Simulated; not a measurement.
# N2As2Mn6, a composed functional: a self-consistent calculation at fixed positions

Program: an electronic-structure code (development build), plane waves with its own PAW datasets. The cell is a known structure type with other elements put in, at an estimated volume. It was generated, and needn't be a real material.

## Input

Lengths are in Å, energies in eV and positions fractional. Keys for the starting density, mixing and convergence are left out.

```yaml
crystal:
  lattice:
    - [0.0, 5.37283054, 0.0]
    - [5.37283054, 0.0, 0.0]
    - [2.68641576, 2.68641576, -4.04265395]
  atoms:
    - { symbol: "N", position: [0.0, 0.0, 0.0] }
    - { symbol: "N", position: [0.5, 0.5, 0.0] }
    - { symbol: As, position: [0.75, 0.25, 0.5] }
    - { symbol: As, position: [0.25, 0.75, 0.5] }
    - { symbol: Mn, position: [0.685, 0.185, 0.0] }
    - { symbol: Mn, position: [0.185, 0.315, 0.0] }
    - { symbol: Mn, position: [0.315, 0.815, 0.0] }
    - { symbol: Mn, position: [0.815, 0.685, 0.0] }
    - { symbol: Mn, position: [0.25, 0.25, 0.5] }
    - { symbol: Mn, position: [0.75, 0.75, 0.5] }
kpoints:
  mp_grid: { grid: [4, 4, 5], shift: [0.5, 0.5, 0.0] }
magnetization:
  spin_polarized: false
scf:
  occupations: { method: fermi_dirac }
  lower_state_search: "off"
hamiltonian:
  pseudopotentials: { kind: paw }
  xc: { exchange: { rpw86: 0.43, rpbe: 0.57 }, correlation: lyp }
basis:
  ecutwfc: 420
```

## Result

- Free energy: -33995.5695 eV per cell, -3399.5570 eV per atom (its zero depends on the PAW datasets)
- Energy extrapolated to zero smearing: -33995.3934 eV per cell
- Valence electrons: 130
- k-points at the start of the run: 26
- Spin: not polarised

Electrons near each atom are the smooth valence density's integral over a sphere (radii in Å: N 1.02, As 1.40, Mn 1.40). The spheres may overlap, only waves up to 11 Å⁻¹ are summed, and the values aren't ionic charges.

| Atom | Electrons |
|---|---|
| N 1 | 5.12 |
| N 2 | 5.12 |
| As 3 | 14.39 |
| As 4 | 14.39 |
| Mn 5 | 15.09 |
| Mn 6 | 15.09 |
| Mn 7 | 15.09 |
| Mn 8 | 15.09 |
| Mn 9 | 14.85 |
| Mn 10 | 14.85 |

Long-wave Fourier components of the smooth valence density, as its integral over the cell times exp(-iG·r), in electrons:

| h k l | d, Å | Re | Im |
|---|---|---|---|
| 0 0 1 | 4.043 | 8.57 | 0.00 |
| 1 -1 0 | 3.799 | 0.84 | 0.00 |
| 1 1 1 | 3.799 | 0.84 | 0.00 |
| 1 1 0 | 2.768 | -0.87 | 0.00 |
| 1 -1 1 | 2.768 | -0.87 | 0.00 |
| 1 -1 -1 | 2.768 | -0.87 | 0.00 |
| 1 1 2 | 2.768 | -0.87 | 0.00 |
| 0 2 1 | 2.686 | 17.6 | 0.00 |
| 2 0 1 | 2.686 | 17.6 | 0.00 |
| 1 2 1 | 2.303 | 23.1 | 0.00 |
| 1 2 2 | 2.303 | 23.1 | 0.00 |
| 1 -2 0 | 2.303 | -23.1 | 0.00 |
| 2 1 1 | 2.303 | -23.1 | 0.00 |
| 2 1 2 | 2.303 | -23.1 | 0.00 |

This state isn't known to be the ground state.
